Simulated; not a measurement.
# Ta3Ge6, a composed functional: a self-consistent calculation at fixed positions

Program: an electronic-structure code (development build), plane waves with its own PAW datasets. The cell is strained, with displaced atoms. It was generated, and needn't be a real material.

## Input

Lengths are in Å, energies in eV and positions fractional. Keys for the starting density, mixing and convergence are left out.

```yaml
crystal:
  lattice:
    - [2.507735, 4.467856, 0.163429]
    - [-2.360445, 4.382818, 0.11959]
    - [0.067642, 0.252122, 7.674521]
  atoms:
    - { symbol: Ta, position: [0.502624, 0.503897, 0.503651] }
    - { symbol: Ta, position: [0.494983, 0.00311, 0.834281] }
    - { symbol: Ta, position: [0.987528, 0.51656, 0.163183] }
    - { symbol: Ge, position: [0.181369, 0.155219, 0.495164] }
    - { symbol: Ge, position: [0.836773, 0.329743, 0.825653] }
    - { symbol: Ge, position: [0.686789, 0.164469, 0.16382] }
    - { symbol: Ge, position: [0.84065, 0.852222, 0.505051] }
    - { symbol: Ge, position: [0.163892, 0.673717, 0.837768] }
    - { symbol: Ge, position: [0.33026, 0.827173, 0.167814] }
kpoints:
  mp_grid: { grid: [4, 4, 3], shift: [0.0, 0.5, 0.5] }
magnetization:
  spin_polarized: false
scf:
  occupations: { method: fermi_dirac, width: 0.0438 }
  lower_state_search: "off"
hamiltonian:
  pseudopotentials: { kind: paw }
  xc: { exchange: r2scan, correlation: pbe }
basis:
  ecutwfc: 500
```

## Result

- Free energy: -55639.2913 eV per cell, -6182.1435 eV per atom (its zero depends on the PAW datasets)
- Energy extrapolated to zero smearing: -55639.2766 eV per cell
- Valence electrons: 123
- k-points at the start of the run: 24
- Spin: not polarised

Electrons near each atom are the smooth valence density's integral over a sphere (radii in Å: Ta 1.40, Ge 1.40). The spheres may overlap, only waves up to 11 Å⁻¹ are summed, and the values aren't ionic charges.

| Atom | Electrons |
|---|---|
| Ta 1 | 10.94 |
| Ta 2 | 10.92 |
| Ta 3 | 10.92 |
| Ge 4 | 12.93 |
| Ge 5 | 12.92 |
| Ge 6 | 12.93 |
| Ge 7 | 12.92 |
| Ge 8 | 12.96 |
| Ge 9 | 12.95 |

Long-wave Fourier components of the smooth valence density, as its integral over the cell times exp(-iG·r), in electrons:

| h k l | d, Å | Re | Im |
|---|---|---|---|
| 0 0 1 | 7.662 | 0.17 | 0.57 |
| 1 1 0 | 4.416 | 5.76 | 0.16 |
| 1 0 0 | 4.323 | 3.74 | 0.33 |
| 0 1 0 | 4.203 | 4.71 | 1.09 |
| 1 1 1 | 3.937 | 4.00 | -0.79 |
| 1 0 1 | 3.841 | -1.06 | 4.24 |
| 0 0 2 | 3.831 | 0.23 | -0.95 |
| 1 1 -1 | 3.724 | 4.86 | 0.95 |
| 0 1 1 | 3.711 | -3.21 | -3.17 |
| 1 0 -1 | 3.693 | -1.56 | -3.18 |
| 0 1 -1 | 3.659 | -5.09 | 5.39 |
| 1 1 2 | 2.991 | -5.46 | 0.65 |
| 1 0 2 | 2.935 | 4.90 | 3.10 |
| 0 1 2 | 2.855 | 5.56 | -4.34 |

This state isn't known to be the ground state.
